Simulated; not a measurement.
# Si2Os3Lu, a composed functional: a self-consistent calculation at fixed positions

Program: an electronic-structure code (development build), plane waves with its own PAW datasets. The cell is a known structure type with other elements put in, then strained and with its atoms displaced. It was generated, and needn't be a real material.

## Input

Lengths are in Å, energies in eV and positions fractional. Keys for the starting density, mixing and convergence are left out.

```yaml
crystal:
  lattice:
    - [5.823464, -0.074787, 0.047311]
    - [-2.9765, 5.150169, 0.064719]
    - [0.026574, 0.057318, 3.336875]
  atoms:
    - { symbol: Si, position: [0.336302, 0.695184, 0.038863] }
    - { symbol: Si, position: [0.7131, 0.354423, 0.019666] }
    - { symbol: Os, position: [0.513865, 0.028557, 0.519786] }
    - { symbol: Os, position: [0.520482, 0.48837, 0.495406] }
    - { symbol: Os, position: [0.98911, 0.538201, 0.504726] }
    - { symbol: Lu, position: [0.034101, 0.033928, 0.038227] }
kpoints:
  mp_grid: { grid: [4, 4, 5], shift: [0.5, 0.5, 0.0] }
magnetization:
  spin_polarized: false
scf:
  occupations: { method: fermi_dirac }
  lower_state_search: "off"
hamiltonian:
  pseudopotentials: { kind: paw }
  xc: { exchange: { slater: 0.84, pbe: 0.16 }, correlation: pbesol }
basis:
  ecutwfc: 420
```

## Result

- Free energy: -48988.3672 eV per cell, -8164.7279 eV per atom (its zero depends on the PAW datasets)
- Energy extrapolated to zero smearing: -48988.2994 eV per cell
- Valence electrons: 81
- k-points at the start of the run: 40
- Spin: not polarised

Electrons near each atom are the smooth valence density's integral over a sphere (radii in Å: Si 1.40, Os 1.40, Lu 1.40). The spheres may overlap, only waves up to 11 Å⁻¹ are summed, and the values aren't ionic charges.

| Atom | Electrons |
|---|---|
| Si 1 | 4.10 |
| Si 2 | 5.04 |
| Os 3 | 15.14 |
| Os 4 | 15.03 |
| Os 5 | 15.43 |
| Lu 6 | 22.73 |

Long-wave Fourier components of the smooth valence density, as its integral over the cell times exp(-iG·r), in electrons:

| h k l | d, Å | Re | Im |
|---|---|---|---|
| 1 -1 0 | 5.116 | 5.55 | -7.85 |
| 0 1 0 | 5.109 | 5.66 | -4.37 |
| 1 0 0 | 5.003 | 6.16 | -0.54 |
| 0 0 1 | 3.335 | -9.69 | -3.65 |
| 1 -2 0 | 2.974 | 8.98 | 8.67 |
| 2 -1 0 | 2.911 | 10.4 | -4.26 |
| 1 1 0 | 2.907 | 8.55 | -4.28 |
| 0 1 1 | 2.838 | 22.7 | -5.80 |
| 1 0 1 | 2.816 | 22.3 | -9.91 |
| 1 -1 -1 | 2.797 | 22.8 | 10.2 |
| 1 -1 1 | 2.790 | 23.1 | -0.25 |
| 0 1 -1 | 2.749 | 23.4 | -0.53 |
| 1 0 -1 | 2.736 | 23.7 | -1.38 |
| 2 -2 0 | 2.558 | 35.6 | 2.69 |

This state isn't known to be the ground state.
